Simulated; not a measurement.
# O6RuBa2Y, HSE06: a self-consistent calculation at fixed positions

Program: an electronic-structure code (development build), plane waves with its own PAW datasets. The cell is a known structure type with other elements put in, at an estimated volume. It was generated, and needn't be a real material.

## Input

Lengths are in Å, energies in eV and positions fractional. Keys for the starting density, mixing and convergence are left out.

```yaml
crystal:
  lattice:
    - [0.0, 4.152791, 4.152791]
    - [4.152791, 0.0, 4.152791]
    - [4.152791, 4.152791, 0.0]
  atoms:
    - { symbol: O, position: [0.7656, 0.2344, 0.2344] }
    - { symbol: O, position: [0.2344, 0.7656, 0.2344] }
    - { symbol: O, position: [0.2344, 0.7656, 0.7656] }
    - { symbol: O, position: [0.7656, 0.2344, 0.7656] }
    - { symbol: O, position: [0.2344, 0.2344, 0.7656] }
    - { symbol: O, position: [0.7656, 0.7656, 0.2344] }
    - { symbol: Ru, position: [0.0, 0.0, 0.0] }
    - { symbol: Ba, position: [0.25, 0.25, 0.25] }
    - { symbol: Ba, position: [0.75, 0.75, 0.75] }
    - { symbol: "Y", position: [0.5, 0.5, 0.5] }
kpoints:
  mp_grid: { grid: [2, 2, 2], shift: [0, 0, 0] }
magnetization:
  spin_polarized: false
scf:
  occupations: { method: fermi_dirac, width: 0.0231 }
hamiltonian:
  pseudopotentials: { kind: paw }
  xc: hse06
basis:
  ecutwfc: 420
```

## Result

The hybrid ran on the mesh above. Its free energy and density were then corrected to a 4×4×4 mesh, by adding the change that a PBE run showed between the two meshes.

- Free energy: -25051.8692 eV per cell, -2505.1869 eV per atom (its zero depends on the PAW datasets)
- Valence electrons: 83
- k-points at the start of the run: 3
- Spin: not polarised

Electrons near each atom are the smooth valence density's integral over a sphere (radii in Å: O 0.95, Ru 1.40, Ba 1.40, Y 1.40). The spheres may overlap, only waves up to 11 Å⁻¹ are summed, and the values aren't ionic charges.

| Atom | Electrons |
|---|---|
| O 1 | 5.72 |
| O 2 | 5.72 |
| O 3 | 5.72 |
| O 4 | 5.72 |
| O 5 | 5.72 |
| O 6 | 5.72 |
| Ru 7 | 15.97 |
| Ba 8 | 7.36 |
| Ba 9 | 7.36 |
| Y 10 | 9.23 |

Long-wave Fourier components of the smooth valence density, as its integral over the cell times exp(-iG·r), in electrons:

| h k l | d, Å | Re | Im |
|---|---|---|---|
| 0 0 1 | 4.795 | 8.01 | 0.00 |
| 0 1 0 | 4.795 | 8.01 | 0.00 |
| 1 0 0 | 4.795 | 8.01 | 0.00 |
| 1 1 1 | 4.795 | 8.01 | 0.00 |
| 0 1 1 | 4.153 | 18.7 | 0.00 |
| 1 0 1 | 4.153 | 18.7 | 0.00 |
| 1 1 0 | 4.153 | 18.7 | 0.00 |
| 0 1 -1 | 2.937 | 12.3 | 0.00 |
| 1 0 -1 | 2.937 | 12.3 | 0.00 |
| 1 1 2 | 2.937 | 12.3 | 0.00 |
| 1 2 1 | 2.937 | 12.3 | 0.00 |
| 1 -1 0 | 2.937 | 12.3 | 0.00 |
| 2 1 1 | 2.937 | 12.3 | 0.00 |
| 0 1 2 | 2.504 | 2.85 | 0.00 |

This state isn't known to be the ground state.
